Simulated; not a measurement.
# NCd4As3, a composed functional: a self-consistent calculation at fixed positions

Program: an electronic-structure code (development build), plane waves with its own PAW datasets. The cell is a known structure type with other elements put in, then strained and with its atoms displaced. It was generated, and needn't be a real material.

## Input

Lengths are in Å, energies in eV and positions fractional. Keys for the starting density, mixing and convergence are left out.

```yaml
crystal:
  lattice:
    - [4.016759, 0.017892, 0.027303]
    - [-1.992884, 3.595836, -0.012435]
    - [-1.92808, 1.196513, 11.187173]
  atoms:
    - { symbol: "N", position: [0.521127, 0.48331, 0.495989] }
    - { symbol: Cd, position: [0.139189, 0.948114, 0.254542] }
    - { symbol: Cd, position: [0.982254, 0.114448, 0.748719] }
    - { symbol: Cd, position: [0.272177, 0.696638, 0.91211] }
    - { symbol: Cd, position: [0.695898, 0.278793, 0.096297] }
    - { symbol: As, position: [0.225472, 0.802903, 0.692342] }
    - { symbol: As, position: [0.811827, 0.254696, 0.31222] }
    - { symbol: As, position: [0.042294, 0.045687, 0.998502] }
kpoints:
  mp_grid: { grid: [5, 5, 2], shift: [0.5, 0.0, 0.0] }
magnetization:
  spin_polarized: false
scf:
  occupations: { method: fermi_dirac }
  lower_state_search: "off"
hamiltonian:
  pseudopotentials: { kind: paw }
  xc: { exchange: b88, correlation: pbe }
basis:
  ecutwfc: 420
```

## Result

- Free energy: -48067.9722 eV per cell, -6008.4965 eV per atom (its zero depends on the PAW datasets)
- Energy extrapolated to zero smearing: -48067.8470 eV per cell
- Valence electrons: 130
- k-points at the start of the run: 26
- Spin: not polarised

Electrons near each atom are the smooth valence density's integral over a sphere (radii in Å: N 1.02, Cd 1.40, As 1.40). The spheres may overlap, only waves up to 11 Å⁻¹ are summed, and the values aren't ionic charges.

| Atom | Electrons |
|---|---|
| N 1 | 4.11 |
| Cd 2 | 19.10 |
| Cd 3 | 19.21 |
| Cd 4 | 19.16 |
| Cd 5 | 19.14 |
| As 6 | 14.41 |
| As 7 | 14.28 |
| As 8 | 14.56 |

Long-wave Fourier components of the smooth valence density, as its integral over the cell times exp(-iG·r), in electrons:

| h k l | d, Å | Re | Im |
|---|---|---|---|
| 0 0 1 | 11.200 | 30.5 | -0.68 |
| 0 0 2 | 5.600 | -22.5 | 0.99 |
| 0 0 3 | 3.733 | 24.7 | -0.49 |
| 0 1 0 | 3.584 | 28.1 | -9.78 |
| 0 1 1 | 3.525 | -14.8 | -2.45 |
| 1 0 0 | 3.507 | 30.1 | -13.5 |
| 1 -1 -1 | 3.473 | 16.9 | -3.98 |
| 1 0 -1 | 3.438 | -16.2 | -8.86 |
| 1 -1 0 | 3.430 | -15.9 | -5.31 |
| 0 1 -1 | 3.312 | 26.6 | -2.30 |
| 1 0 1 | 3.262 | 27.2 | 0.68 |
| 1 -1 -2 | 3.214 | 20.6 | 3.65 |
| 0 1 2 | 3.177 | -33.4 | -1.14 |
| 1 -1 1 | 3.116 | -28.9 | 6.43 |

This state isn't known to be the ground state.
